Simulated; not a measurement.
# Cs4Bi3Zn2, PBE0: a self-consistent calculation at fixed positions

Program: an electronic-structure code (development build), plane waves with its own PAW datasets. The cell is a crystal's, with a point defect. It was generated, and needn't be a real material.

## Input

Lengths are in Å, energies in eV and positions fractional. Keys for the starting density, mixing and convergence are left out.

```yaml
crystal:
  lattice:
    - [-0.083477, 0.043724, 7.29152]
    - [7.408984, -3.694031, 3.538967]
    - [7.457314, 3.62487, -3.707652]
  atoms:
    - { symbol: Cs, position: [0.296312, 0.064, 0.649654] }
    - { symbol: Cs, position: [0.714463, 0.928046, 0.339748] }
    - { symbol: Cs, position: [0.19542, 0.665589, 0.075075] }
    - { symbol: Cs, position: [0.799468, 0.335935, 0.935407] }
    - { symbol: Bi, position: [0.286498, 0.830286, 0.397244] }
    - { symbol: Bi, position: [0.209862, 0.403462, 0.824281] }
    - { symbol: Bi, position: [0.788762, 0.601404, 0.173401] }
    - { symbol: Zn, position: [0.24776, 0.503472, 0.497087] }
    - { symbol: Zn, position: [0.754085, 0.495909, 0.506671] }
kpoints:
  mp_grid: { grid: [2, 2, 2], shift: [0, 0, 0] }
magnetization:
  spin_polarized: false
scf:
  occupations: { method: cold, width: 0.0385 }
hamiltonian:
  pseudopotentials: { kind: paw }
  xc: pbe0
basis:
  ecutwfc: 420
```

## Result

The hybrid ran on the mesh above. Its free energy and density were then corrected to a 4×3×3 mesh, by adding the change that a PBE run showed between the two meshes.

- Free energy: -66529.0887 eV per cell, -7392.1210 eV per atom (its zero depends on the PAW datasets)
- Valence electrons: 105
- k-points at the start of the run: 8
- Spin: not polarised

Electrons near each atom are the smooth valence density's integral over a sphere (radii in Å: Cs 1.40, Bi 1.40, Zn 1.40). The spheres may overlap, only waves up to 11 Å⁻¹ are summed, and the values aren't ionic charges.

| Atom | Electrons |
|---|---|
| Cs 1 | 6.71 |
| Cs 2 | 6.71 |
| Cs 3 | 6.71 |
| Cs 4 | 6.72 |
| Bi 5 | 12.90 |
| Bi 6 | 12.88 |
| Bi 7 | 12.90 |
| Zn 8 | 11.02 |
| Zn 9 | 10.99 |

Long-wave Fourier components of the smooth valence density, as its integral over the cell times exp(-iG·r), in electrons:

| h k l | d, Å | Re | Im |
|---|---|---|---|
| 0 1 1 | 7.431 | 24.5 | -13.9 |
| 0 1 0 | 6.621 | -31.6 | 12.2 |
| 1 0 -1 | 6.604 | -8.98 | 9.67 |
| 0 0 1 | 6.573 | -15.6 | -8.32 |
| 1 1 0 | 6.487 | -10.0 | -8.50 |
| 1 0 0 | 5.211 | 4.36 | -11.6 |
| 1 1 -1 | 5.149 | 2.15 | 12.0 |
| 1 -1 -1 | 4.313 | 12.7 | -3.46 |
| 1 0 -2 | 4.252 | -12.2 | -0.59 |
| 1 1 1 | 4.222 | -10.8 | 1.04 |
| 1 2 0 | 4.214 | 12.0 | 2.82 |
| 1 -1 -2 | 4.141 | 6.93 | 7.46 |
| 0 2 1 | 4.128 | -29.4 | -2.90 |
| 0 1 2 | 4.093 | -10.4 | 6.93 |

This state isn't known to be the ground state.
